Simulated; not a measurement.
# CuN2Cl2, a composed functional: a self-consistent calculation at fixed positions

Program: an electronic-structure code (development build), plane waves with its own PAW datasets. The cell is a known structure type with other elements put in, at an estimated volume. It was generated, and needn't be a real material.

## Input

Lengths are in Å, energies in eV and positions fractional. Keys for the starting density, mixing and convergence are left out.

```yaml
crystal:
  lattice:
    - [-3.832125, 0.0, 0.0]
    - [0.0, -4.011273, 3.957673]
    - [0.0, 4.011273, 3.957673]
  atoms:
    - { symbol: Cu, position: [0.0, 0.0, 0.0], spin: 1.0 }
    - { symbol: "N", position: [0.0, 0.75, 0.25] }
    - { symbol: "N", position: [0.0, 0.25, 0.75] }
    - { symbol: Cl, position: [0.5, 0.226, 0.226] }
    - { symbol: Cl, position: [0.5, 0.774, 0.774] }
kpoints:
  mp_grid: { grid: [5, 3, 3], shift: [0, 0, 0] }
magnetization:
  spin_polarized: true
scf:
  occupations: { method: fermi_dirac }
hamiltonian:
  pseudopotentials: { kind: paw }
  xc: { preset: r2scan0, exx: 0.26 }
basis:
  ecutwfc: 500
```

## Result

- Free energy: -9557.1442 eV per cell, -1911.4288 eV per atom (its zero depends on the PAW datasets)
- Energy extrapolated to zero smearing: -9557.1442 eV per cell
- Valence electrons: 43
- k-points at the start of the run: 12
- Spin: collinear
- Total spin moment of the cell: about 5.0 μB

Electrons near each atom are the smooth valence density's integral over a sphere (radii in Å: Cu 1.40, N 1.02, Cl 1.28). The spheres may overlap, only waves up to 11 Å⁻¹ are summed, and the values aren't ionic charges. The spin moments are the program's own, from other spheres that don't overlap.

| Atom | Electrons | Spin moment, μB |
|---|---|---|
| Cu 1 | 18.19 | -0.63 |
| N 2 | 4.09 | 2.09 |
| N 3 | 4.09 | 2.09 |
| Cl 4 | 6.14 | 0.10 |
| Cl 5 | 6.14 | 0.10 |

Long-wave Fourier components of the smooth valence density, as its integral over the cell times exp(-iG·r), in electrons:

| h k l | d, Å | Re | Im |
|---|---|---|---|
| 0 0 1 | 5.635 | 18.9 | 0.00 |
| 0 1 0 | 5.635 | 18.9 | 0.00 |
| 0 1 -1 | 4.011 | 17.9 | 0.00 |
| 0 1 1 | 3.958 | 14.2 | 0.00 |
| 1 0 0 | 3.832 | 13.7 | 0.00 |
| 1 0 1 | 3.169 | 13.6 | 0.00 |
| 1 0 -1 | 3.169 | 13.6 | 0.00 |
| 1 1 0 | 3.169 | 13.6 | 0.00 |
| 1 -1 0 | 3.169 | 13.6 | 0.00 |
| 0 0 2 | 2.817 | 2.10 | 0.00 |
| 0 2 0 | 2.817 | 2.10 | 0.00 |
| 1 1 -1 | 2.771 | 1.91 | 0.00 |
| 1 -1 1 | 2.771 | 1.91 | 0.00 |
| 1 1 1 | 2.753 | 25.4 | 0.00 |

This state isn't known to be the ground state.
